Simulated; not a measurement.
# GeBaAg2Se4, r2SCAN: a self-consistent calculation at fixed positions

Program: an electronic-structure code (development build), plane waves with its own PAW datasets. The cell matches entry 1509698 of the Crystallography Open Database, at 1.000 times its volume per atom.

## Input

Lengths are in Å, energies in eV and positions fractional. Keys for the starting density, mixing and convergence are left out.

```yaml
crystal:
  lattice:
    - [-3.529311, 3.63182, 4.126864]
    - [3.529311, -3.63182, 4.126864]
    - [3.529311, 3.63182, -4.126864]
  atoms:
    - { symbol: Ge, position: [0.5, 0.5, 0.0] }
    - { symbol: Ba, position: [0.0, 0.0, 0.0] }
    - { symbol: Ag, position: [0.7092, 0.2092, 0.5] }
    - { symbol: Ag, position: [0.2908, 0.7908, 0.5] }
    - { symbol: Se, position: [0.85125, 0.85325, 0.384] }
    - { symbol: Se, position: [0.46925, 0.46725, 0.616] }
    - { symbol: Se, position: [0.14875, 0.53275, 0.002] }
    - { symbol: Se, position: [0.53075, 0.14675, 0.998] }
kpoints:
  mp_grid: { grid: [4, 4, 4], shift: [0.5, 0.5, 0.5] }
magnetization:
  spin_polarized: false
scf:
  occupations: { method: gaussian, width: 0.0546 }
  lower_state_search: "off"
hamiltonian:
  pseudopotentials: { kind: paw }
  xc: r2scan
basis:
  ecutwfc: 500
```

## Result

- Free energy: -47394.5430 eV per cell, -5924.3179 eV per atom (its zero depends on the PAW datasets)
- Energy extrapolated to zero smearing: -47394.5430 eV per cell
- Valence electrons: 126
- k-points at the start of the run: 17
- Spin: not polarised

Electrons near each atom are the smooth valence density's integral over a sphere (radii in Å: Ge 1.40, Ba 1.40, Ag 1.40, Se 1.40). The spheres may overlap, only waves up to 11 Å⁻¹ are summed, and the values aren't ionic charges.

| Atom | Electrons |
|---|---|
| Ge 1 | 13.18 |
| Ba 2 | 7.30 |
| Ag 3 | 18.02 |
| Ag 4 | 18.02 |
| Se 5 | 15.13 |
| Se 6 | 15.13 |
| Se 7 | 15.13 |
| Se 8 | 15.13 |

Long-wave Fourier components of the smooth valence density, as its integral over the cell times exp(-iG·r), in electrons:

| h k l | d, Å | Re | Im |
|---|---|---|---|
| 0 1 -1 | 5.453 | -24.7 | 0.00 |
| 1 0 0 | 5.453 | -24.7 | 0.00 |
| 0 1 0 | 5.364 | -7.48 | 0.00 |
| 1 0 -1 | 5.364 | -7.48 | 0.00 |
| 0 0 1 | 5.062 | -7.22 | 0.00 |
| 1 -1 0 | 5.062 | -7.22 | 0.00 |
| 1 1 -1 | 4.127 | -32.0 | 0.00 |
| 1 -1 1 | 3.632 | 7.64 | 0.00 |
| 1 -1 -1 | 3.529 | 6.61 | 0.00 |
| 1 1 -2 | 3.199 | 34.2 | 35.8 |
| 0 2 -1 | 3.199 | 34.2 | -35.8 |
| 1 1 0 | 3.199 | 34.2 | 35.8 |
| 2 0 -1 | 3.199 | 34.2 | -35.8 |
| 0 1 -2 | 3.007 | 6.31 | -23.5 |

This state isn't known to be the ground state.
